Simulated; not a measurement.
# Ag2F2Cl, PBEsol with spin-orbit coupling: a self-consistent calculation at fixed positions

Program: an electronic-structure code (development build), plane waves with its own PAW datasets. The cell is a crystal's, with a point defect. It was generated, and needn't be a real material.

## Input

Lengths are in Å, energies in eV and positions fractional. Keys for the starting density, mixing and convergence are left out.

```yaml
crystal:
  lattice:
    - [-2.843488, 5.891455, 2.779788]
    - [2.63781, -0.023529, 2.621168]
    - [2.684849, 2.901692, -0.070567]
  atoms:
    - { symbol: Ag, position: [0.986751, 0.903004, 0.040823] }
    - { symbol: Ag, position: [0.476777, 0.496132, 0.042464] }
    - { symbol: F, position: [0.222941, 0.753094, 0.525895] }
    - { symbol: F, position: [0.765046, 0.2681, 0.46857] }
    - { symbol: Cl, position: [0.117796, 0.345952, 0.225823] }
kpoints:
  mp_grid: { grid: [3, 6, 6], shift: [0.5, 0.5, 0.0] }
magnetization:
  noncollinear: true
  spin_orbit: true
scf:
  occupations: { method: fermi_dirac }
hamiltonian:
  pseudopotentials: { kind: paw_fr }
  xc: pbesol
basis:
  ecutwfc: 420
```

## Result

- Free energy: -17705.9732 eV per cell, -3541.1946 eV per atom (its zero depends on the PAW datasets)
- Energy extrapolated to zero smearing: -17705.9268 eV per cell
- Valence electrons: 59
- k-points at the start of the run: 54
- Spin: spinor wavefunctions, with every site's spin moment under 0.01 μB

Electrons near each atom are the smooth valence density's integral over a sphere (radii in Å: Ag 1.40, F 0.96, Cl 1.28). The spheres may overlap, only waves up to 11 Å⁻¹ are summed, and the values aren't ionic charges.

| Atom | Electrons |
|---|---|
| Ag 1 | 18.12 |
| Ag 2 | 17.78 |
| F 3 | 6.62 |
| F 4 | 6.60 |
| Cl 5 | 6.43 |

Long-wave Fourier components of the smooth valence density, as its integral over the cell times exp(-iG·r), in electrons:

| h k l | d, Å | Re | Im |
|---|---|---|---|
| 1 0 0 | 6.576 | 6.30 | -5.08 |
| 1 0 1 | 3.476 | -1.87 | -4.18 |
| 2 0 0 | 3.288 | 15.4 | 1.41 |
| 0 0 1 | 3.240 | 15.0 | -10.8 |
| 0 1 0 | 3.227 | -5.10 | 4.12 |
| 0 1 1 | 3.223 | -5.33 | 9.51 |
| 1 -1 0 | 3.156 | 13.6 | -2.47 |
| 1 1 1 | 3.123 | 12.2 | 7.71 |
| 2 0 1 | 2.929 | 32.3 | -0.61 |
| 1 -1 -1 | 2.709 | 29.2 | 3.01 |
| 1 1 0 | 2.693 | 27.7 | 8.48 |
| 2 -1 0 | 2.574 | -0.72 | -6.39 |
| 1 0 -1 | 2.548 | -0.75 | 0.72 |
| 2 1 1 | 2.539 | -1.83 | 7.20 |

This state isn't known to be the ground state.
